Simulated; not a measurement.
# Sr4Zn4As6, a composed functional: a self-consistent calculation at fixed positions

Program: an electronic-structure code (development build), plane waves with its own PAW datasets. The cell matches entry 4328428 of the Crystallography Open Database, at 1.050 times its volume per atom.

## Input

Lengths are in Å, energies in eV and positions fractional. Keys for the starting density, mixing and convergence are left out.

```yaml
crystal:
  lattice:
    - [0.0, 4.345472, 0.0]
    - [8.238855, -2.172736, 0.0]
    - [-1.050296, 2.172736, -9.796421]
  atoms:
    - { symbol: Sr, position: [0.26694, 0.86979, 0.33591] }
    - { symbol: Sr, position: [0.73306, 0.13021, 0.66409] }
    - { symbol: Sr, position: [0.39248, 0.73675, 0.95179] }
    - { symbol: Sr, position: [0.60752, 0.26325, 0.04821] }
    - { symbol: Zn, position: [0.03802, 0.76172, 0.68568] }
    - { symbol: Zn, position: [0.96198, 0.23828, 0.31432] }
    - { symbol: Zn, position: [0.4113, 0.4737, 0.6511] }
    - { symbol: Zn, position: [0.5887, 0.5263, 0.3489] }
    - { symbol: As, position: [0.07517, 0.02567, 0.87533] }
    - { symbol: As, position: [0.92483, 0.97433, 0.12467] }
    - { symbol: As, position: [0.15194, 0.50662, 0.20274] }
    - { symbol: As, position: [0.84806, 0.49338, 0.79726] }
    - { symbol: As, position: [0.3892, 0.23654, 0.45814] }
    - { symbol: As, position: [0.6108, 0.76346, 0.54186] }
kpoints:
  mp_grid: { grid: [4, 3, 2], shift: [0.5, 0.5, 0.0] }
magnetization:
  spin_polarized: false
scf:
  occupations: { method: methfessel_paxton, width: 0.013 }
  lower_state_search: "off"
hamiltonian:
  pseudopotentials: { kind: paw }
  xc: { exchange: { pbe: 0.33, b88: 0.67 }, correlation: pbesol }
basis:
  ecutwfc: 420
```

## Result

- Free energy: -56792.1817 eV per cell, -4056.5844 eV per atom (its zero depends on the PAW datasets)
- Energy extrapolated to zero smearing: -56792.1817 eV per cell
- Valence electrons: 178
- k-points at the start of the run: 12
- Spin: not polarised

Electrons near each atom are the smooth valence density's integral over a sphere (radii in Å: Sr 1.40, Zn 1.40, As 1.40). The spheres may overlap, only waves up to 11 Å⁻¹ are summed, and the values aren't ionic charges.

| Atom | Electrons |
|---|---|
| Sr 1 | 8.06 |
| Sr 2 | 8.06 |
| Sr 3 | 8.02 |
| Sr 4 | 8.02 |
| Zn 5 | 11.22 |
| Zn 6 | 11.22 |
| Zn 7 | 11.19 |
| Zn 8 | 11.19 |
| As 9 | 14.08 |
| As 10 | 14.08 |
| As 11 | 14.14 |
| As 12 | 14.14 |
| As 13 | 14.15 |
| As 14 | 14.15 |

Long-wave Fourier components of the smooth valence density, as its integral over the cell times exp(-iG·r), in electrons:

| h k l | d, Å | Re | Im |
|---|---|---|---|
| 0 0 1 | 9.796 | -13.4 | 0.00 |
| 0 1 0 | 8.192 | -8.17 | 0.00 |
| 0 1 -1 | 6.642 | 28.6 | 0.00 |
| 0 1 1 | 5.979 | -0.78 | 0.00 |
| 0 0 2 | 4.898 | -14.9 | 0.00 |
| 0 1 -2 | 4.417 | 10.3 | 0.00 |
| 1 0 0 | 4.130 | 8.10 | 0.00 |
| 1 -1 1 | 4.130 | 8.10 | 0.00 |
| 0 2 0 | 4.096 | 9.10 | 0.00 |
| 1 0 1 | 4.084 | 19.6 | 0.00 |
| 1 -1 0 | 4.084 | 19.5 | 0.00 |
| 0 1 2 | 4.019 | 34.1 | 0.00 |
| 0 2 -1 | 3.931 | 25.5 | 0.00 |
| 0 2 1 | 3.643 | 35.3 | 0.00 |

This state isn't known to be the ground state.
